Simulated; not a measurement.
# Se6Sn2Cu4, r2SCAN: a self-consistent calculation at fixed positions

Program: an electronic-structure code (development build), plane waves with its own PAW datasets. The cell is a crystal's, with a point defect. It was generated, and needn't be a real material.

## Input

Lengths are in Å, energies in eV and positions fractional. Keys for the starting density, mixing and convergence are left out.

```yaml
crystal:
  lattice:
    - [3.398232, 5.954896, -0.086693]
    - [3.452345, -5.986184, 0.134122]
    - [2.200126, 0.109954, -6.311334]
  atoms:
    - { symbol: Se, position: [0.763334, 0.23146, 0.997721] }
    - { symbol: Se, position: [0.256423, 0.775511, 0.480666] }
    - { symbol: Sn, position: [0.464543, 0.285781, 0.855526] }
    - { symbol: Sn, position: [0.25562, 0.47036, 0.381304] }
    - { symbol: Se, position: [0.063915, 0.950537, 0.023749] }
    - { symbol: Se, position: [0.962267, 0.118481, 0.499254] }
    - { symbol: Cu, position: [0.765385, 0.922948, 0.864898] }
    - { symbol: Se, position: [0.982985, 0.822764, 0.391719] }
    - { symbol: Cu, position: [0.645263, 0.099959, 0.360504] }
    - { symbol: Cu, position: [0.115209, 0.622557, 0.899848] }
    - { symbol: Cu, position: [0.433473, 0.576908, 0.973464] }
    - { symbol: Se, position: [0.560832, 0.411424, 0.513905] }
kpoints:
  mp_grid: { grid: [3, 3, 3], shift: [0.5, 0.0, 0.5] }
magnetization:
  spin_polarized: false
scf:
  occupations: { method: gaussian, width: 0.0928 }
  lower_state_search: "off"
hamiltonian:
  pseudopotentials: { kind: paw }
  xc: r2scan
basis:
  ecutwfc: 500
```

## Result

- Free energy: -71462.8066 eV per cell, -5955.2339 eV per atom (its zero depends on the PAW datasets)
- Energy extrapolated to zero smearing: -71462.7936 eV per cell
- Valence electrons: 200
- k-points at the start of the run: 14
- Spin: not polarised

Electrons near each atom are the smooth valence density's integral over a sphere (radii in Å: Se 1.40, Sn 1.40, Cu 1.40). The spheres may overlap, only waves up to 11 Å⁻¹ are summed, and the values aren't ionic charges.

| Atom | Electrons |
|---|---|
| Se 1 | 15.18 |
| Se 2 | 15.45 |
| Sn 3 | 12.71 |
| Sn 4 | 12.85 |
| Se 5 | 15.23 |
| Se 6 | 15.63 |
| Cu 7 | 18.68 |
| Se 8 | 15.35 |
| Cu 9 | 18.58 |
| Cu 10 | 18.30 |
| Cu 11 | 18.72 |
| Se 12 | 15.40 |

Long-wave Fourier components of the smooth valence density, as the integral over the cell of the density times exp(-iG·r), in electrons:

| h k l | d, Å | Re | Im |
|---|---|---|---|
| 0 0 1 | 6.323 | 5.26 | 2.84 |
| 1 -1 0 | 5.967 | 0.46 | 13.7 |
| 0 1 0 | 5.747 | 9.38 | 4.36 |
| 1 0 0 | 5.648 | 4.42 | 2.92 |
| 1 0 1 | 5.024 | -3.05 | 0.24 |
| 0 1 1 | 4.968 | -12.3 | -2.43 |
| 1 -1 1 | 4.423 | 1.86 | 18.4 |
| 1 -1 -1 | 4.261 | 5.19 | -0.09 |
| 0 1 -1 | 3.778 | -3.55 | 18.4 |
| 1 0 -1 | 3.698 | 1.49 | 8.52 |
| 1 -2 0 | 3.423 | 0.45 | -0.77 |
| 2 -1 0 | 3.360 | -9.77 | -2.05 |
| 1 1 1 | 3.358 | -3.83 | 1.10 |
| 2 -1 1 | 3.247 | -72.3 | -69.1 |

This state isn't known to be the ground state.
